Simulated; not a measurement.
# Cl6Br2, a composed functional: a self-consistent calculation at fixed positions

Program: an electronic-structure code (development build), plane waves with its own PAW datasets. The cell is a known structure type with other elements put in, then strained and with its atoms displaced. It was generated, and needn't be a real material.

## Input

Lengths are in Å, energies in eV and positions fractional. Keys for the starting density, mixing and convergence are left out.

```yaml
crystal:
  lattice:
    - [3.479784, 6.029987, -0.021468]
    - [3.466434, -6.022251, 0.102766]
    - [2.246001, 0.065137, -6.095221]
  atoms:
    - { symbol: Cl, position: [0.209361, 0.217158, 0.748679] }
    - { symbol: Cl, position: [0.790825, 0.788534, 0.253024] }
    - { symbol: Br, position: [0.172718, 0.835599, 0.997262] }
    - { symbol: Br, position: [0.840923, 0.175486, 0.994739] }
    - { symbol: Cl, position: [0.408658, 0.053031, 0.244069] }
    - { symbol: Cl, position: [0.953362, 0.582796, 0.767172] }
    - { symbol: Cl, position: [0.59694, 0.956945, 0.762265] }
    - { symbol: Cl, position: [0.05423, 0.40883, 0.232697] }
kpoints:
  mp_grid: { grid: [2, 2, 2], shift: [0, 0, 0] }
magnetization:
  spin_polarized: false
scf:
  occupations: { method: fermi_dirac }
hamiltonian:
  pseudopotentials: { kind: paw }
  xc:
    exchange: hjs_pbesol
    correlation: pbesol
    exx: { coeff: 0.162, omega: 0.194 }
basis:
  ecutwfc: 420
```

## Result

The hybrid ran on the mesh above. Its free energy and density were then corrected to a 3×3×3 mesh, by adding the change that a PBEsol run showed between the two meshes.

- Free energy: -11875.9059 eV per cell, -1484.4882 eV per atom (its zero depends on the PAW datasets)
- Valence electrons: 56
- k-points at the start of the run: 8
- Spin: not polarised

Electrons near each atom are the smooth valence density's integral over a sphere (radii in Å: Cl 1.28, Br 1.40). The spheres may overlap, only waves up to 11 Å⁻¹ are summed, and the values aren't ionic charges.

| Atom | Electrons |
|---|---|
| Cl 1 | 6.02 |
| Cl 2 | 6.00 |
| Br 3 | 5.70 |
| Br 4 | 5.71 |
| Cl 5 | 5.99 |
| Cl 6 | 6.01 |
| Cl 7 | 6.01 |
| Cl 8 | 6.02 |

Long-wave Fourier components of the smooth valence density, as its integral over the cell times exp(-iG·r), in electrons:

| h k l | d, Å | Re | Im |
|---|---|---|---|
| 0 0 1 | 6.120 | 12.6 | 0.21 |
| 1 -1 0 | 6.025 | -8.51 | 0.52 |
| 0 1 0 | 5.764 | 8.72 | -0.81 |
| 1 0 0 | 5.740 | 9.53 | -0.35 |
| 1 0 1 | 5.014 | 6.43 | 0.12 |
| 0 1 1 | 4.960 | 5.95 | -0.31 |
| 1 -1 1 | 4.338 | -6.16 | -0.39 |
| 1 -1 -1 | 4.250 | -4.85 | 0.75 |
| 0 1 -1 | 3.702 | 1.52 | -0.01 |
| 1 0 -1 | 3.668 | 3.01 | -0.38 |
| 1 -2 0 | 3.431 | -6.61 | -0.35 |
| 2 -1 0 | 3.416 | -6.49 | 0.59 |
| 1 1 1 | 3.398 | 4.73 | -0.22 |
| 1 1 0 | 3.273 | -15.5 | -0.01 |

This state isn't known to be the ground state.
